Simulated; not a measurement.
# DyN, LDA with spin-orbit coupling: a self-consistent calculation at fixed positions

Program: an electronic-structure code (development build), plane waves with its own PAW datasets. The cell matches entry 9008624 of the Crystallography Open Database, at 1.041 times its volume per atom.

## Input

Lengths are in Å, energies in eV and positions fractional. Keys for the starting density, mixing and convergence are left out.

```yaml
crystal:
  lattice:
    - [0.0, 2.485287, 2.485287]
    - [2.485287, 0.0, 2.485287]
    - [2.485287, 2.485287, 0.0]
  atoms:
    - { symbol: Dy, position: [0.0, 0.0, 0.0], spin: 5, spin_axis: [0.67609, -0.69966, -0.23104] }
    - { symbol: "N", position: [0.5, 0.5, 0.5] }
kpoints:
  mp_grid: { grid: [6, 6, 6], shift: [0.0, 0.0, 0.0] }
magnetization:
  noncollinear: true
  spin_orbit: true
scf:
  occupations: { method: fermi_dirac, width: 0.0489 }
hamiltonian:
  pseudopotentials: { kind: paw_fr }
  xc: lda
basis:
  ecutwfc: 420
```

## Result

- Free energy: -10779.3086 eV per cell, -5389.6543 eV per atom (its zero depends on the PAW datasets)
- Energy extrapolated to zero smearing: -10779.2714 eV per cell
- Valence electrons: 25
- k-points at the start of the run: 112
- Spin: spinor wavefunctions
- Total spin moment of the cell: about (1.4, -4.7, 0.0) μB

Electrons near each atom are the smooth valence density's integral over a sphere (radii in Å: Dy 1.40, N 1.02). The spheres may overlap, only waves up to 11 Å⁻¹ are summed, and the values aren't ionic charges. The spin moments are the program's own, under a smooth weight round each atom that overlaps its neighbours', so an atom can show some of a neighbour's spin and they needn't add up to the total.

| Atom | Electrons | Spin moment (x, y, z), μB |
|---|---|---|
| Dy 1 | 17.87 | 1.31, -4.47, 0.00 |
| N 2 | 4.74 | 0.04, -0.14, 0.00 |

Long-wave Fourier components of the smooth valence density, as its integral over the cell times exp(-iG·r), in electrons:

| h k l | d, Å | Re | Im |
|---|---|---|---|
| 0 0 1 | 2.870 | 8.79 | 0.00 |
| 0 1 0 | 2.870 | 8.80 | 0.00 |
| 1 0 0 | 2.870 | 8.80 | 0.00 |
| 1 1 1 | 2.870 | 8.79 | 0.00 |
| 0 1 1 | 2.485 | 13.6 | 0.00 |
| 1 0 1 | 2.485 | 13.6 | 0.00 |
| 1 1 0 | 2.485 | 13.6 | 0.00 |
| 1 2 1 | 1.757 | 8.60 | 0.00 |
| 2 1 1 | 1.757 | 8.61 | 0.00 |
| 0 1 -1 | 1.757 | 8.61 | 0.00 |
| 1 0 -1 | 1.757 | 8.60 | 0.00 |
| 1 1 2 | 1.757 | 8.60 | 0.00 |
| 1 -1 0 | 1.757 | 8.62 | 0.00 |
| 0 1 2 | 1.499 | 4.43 | 0.00 |

This state isn't known to be the ground state. An open f shell has many self-consistent states, and a run often ends in a higher one.
